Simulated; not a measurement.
# Br8Pa2, PBE: a self-consistent calculation at fixed positions

Program: an electronic-structure code (development build), plane waves with its own PAW datasets. The cell matches entry 1527192 of the Crystallography Open Database, at 1.040 times its volume per atom.

## Input

Lengths are in Å, energies in eV and positions fractional. Keys for the starting density, mixing and convergence are left out.

```yaml
crystal:
  lattice:
    - [-4.469726, 4.469726, 4.030554]
    - [4.469726, -4.469726, 4.030554]
    - [4.469726, 4.469726, -4.030554]
  atoms:
    - { symbol: Br, position: [0.361, 0.804, 0.557] }
    - { symbol: Br, position: [0.804, 0.747, 0.443] }
    - { symbol: Br, position: [0.747, 0.804, 0.943] }
    - { symbol: Br, position: [0.804, 0.361, 0.057] }
    - { symbol: Br, position: [0.639, 0.196, 0.443] }
    - { symbol: Br, position: [0.196, 0.639, 0.943] }
    - { symbol: Br, position: [0.253, 0.196, 0.057] }
    - { symbol: Br, position: [0.196, 0.253, 0.557] }
    - { symbol: Pa, position: [0.125, 0.875, 0.25] }
    - { symbol: Pa, position: [0.875, 0.125, 0.75] }
kpoints:
  mp_grid: { grid: [3, 3, 3], shift: [0.0, 0.0, 0.0] }
magnetization:
  spin_polarized: false
scf:
  occupations: { method: fermi_dirac }
  lower_state_search: "off"
hamiltonian:
  pseudopotentials: { kind: paw }
  xc: pbe
basis:
  ecutwfc: 420
```

## Result

- Free energy: -49575.3632 eV per cell, -4957.5363 eV per atom (its zero depends on the PAW datasets)
- Energy extrapolated to zero smearing: -49575.0598 eV per cell
- Valence electrons: 82
- k-points at the start of the run: 6
- Spin: not polarised

Electrons near each atom are the smooth valence density's integral over a sphere (radii in Å: Br 1.40, Pa 1.40). The spheres may overlap, only waves up to 11 Å⁻¹ are summed, and the values aren't ionic charges.

| Atom | Electrons |
|---|---|
| Br 1 | 6.11 |
| Br 2 | 6.11 |
| Br 3 | 6.11 |
| Br 4 | 6.11 |
| Br 5 | 6.11 |
| Br 6 | 6.11 |
| Br 7 | 6.11 |
| Br 8 | 6.11 |
| Pa 9 | 9.62 |
| Pa 10 | 9.62 |

Long-wave Fourier components of the smooth valence density, as its integral over the cell times exp(-iG·r), in electrons:

| h k l | d, Å | Re | Im |
|---|---|---|---|
| 0 1 0 | 5.987 | 13.6 | 0.00 |
| 0 1 -1 | 5.987 | -13.6 | 0.00 |
| 1 0 0 | 5.987 | 13.6 | 0.00 |
| 1 0 -1 | 5.987 | 13.6 | 0.00 |
| 1 -1 1 | 4.470 | -19.9 | 0.00 |
| 1 -1 -1 | 4.470 | 19.9 | 0.00 |
| 2 -1 0 | 3.582 | 0.12 | 0.00 |
| 0 1 1 | 3.582 | -0.12 | 0.00 |
| 0 1 -2 | 3.582 | 0.12 | 0.00 |
| 1 0 1 | 3.582 | 0.12 | 0.00 |
| 1 0 -2 | 3.582 | 0.12 | 0.00 |
| 1 -2 0 | 3.582 | 0.12 | 0.00 |
| 1 -2 1 | 3.582 | 0.12 | 0.00 |
| 2 -1 -1 | 3.582 | -0.12 | 0.00 |

This state isn't known to be the ground state.
